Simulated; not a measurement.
# NTh, r2SCAN: a self-consistent calculation at fixed positions

Program: an electronic-structure code (development build), plane waves with its own PAW datasets. The cell matches entry 1537719 of the Crystallography Open Database, at 1.038 times its volume per atom.

## Input

Lengths are in Å, energies in eV and positions fractional. Keys for the starting density, mixing and convergence are left out.

```yaml
crystal:
  lattice:
    - [0.0, 2.604374, 2.604374]
    - [2.604374, 0.0, 2.604374]
    - [2.604374, 2.604374, 0.0]
  atoms:
    - { symbol: "N", position: [0.0, 0.0, 0.0] }
    - { symbol: Th, position: [0.5, 0.5, 0.5] }
kpoints:
  mp_grid: { grid: [6, 6, 6], shift: [0.0, 0.0, 0.0] }
magnetization:
  spin_polarized: false
scf:
  occupations: { method: cold, width: 0.1498 }
  lower_state_search: "off"
hamiltonian:
  pseudopotentials: { kind: paw }
  xc: r2scan
basis:
  ecutwfc: 500
```

## Result

- Free energy: -13632.8625 eV per cell, -6816.4312 eV per atom (its zero depends on the PAW datasets)
- Energy extrapolated to zero smearing: -13632.8614 eV per cell
- Valence electrons: 17
- k-points at the start of the run: 16
- Spin: not polarised

Electrons near each atom are the smooth valence density's integral over a sphere (radii in Å: N 1.02, Th 1.40). The spheres may overlap, only waves up to 11 Å⁻¹ are summed, and the values aren't ionic charges.

| Atom | Electrons |
|---|---|
| N 1 | 4.86 |
| Th 2 | 8.62 |

Long-wave Fourier components of the smooth valence density, as its integral over the cell times exp(-iG·r), in electrons:

| h k l | d, Å | Re | Im |
|---|---|---|---|
| 0 0 1 | 3.007 | -0.34 | 0.00 |
| 0 1 0 | 3.007 | -0.34 | 0.00 |
| 1 0 0 | 3.007 | -0.34 | 0.00 |
| 1 1 1 | 3.007 | -0.34 | 0.00 |
| 0 1 1 | 2.604 | 5.82 | 0.00 |
| 1 0 1 | 2.604 | 5.82 | 0.00 |
| 1 1 0 | 2.604 | 5.82 | 0.00 |
| 0 1 -1 | 1.842 | 2.30 | 0.00 |
| 1 0 -1 | 1.842 | 2.30 | 0.00 |
| 1 1 2 | 1.842 | 2.30 | 0.00 |
| 1 2 1 | 1.842 | 2.30 | 0.00 |
| 1 -1 0 | 1.842 | 2.30 | 0.00 |
| 2 1 1 | 1.842 | 2.30 | 0.00 |
| 0 1 2 | 1.571 | 1.16 | 0.00 |

This state isn't known to be the ground state.
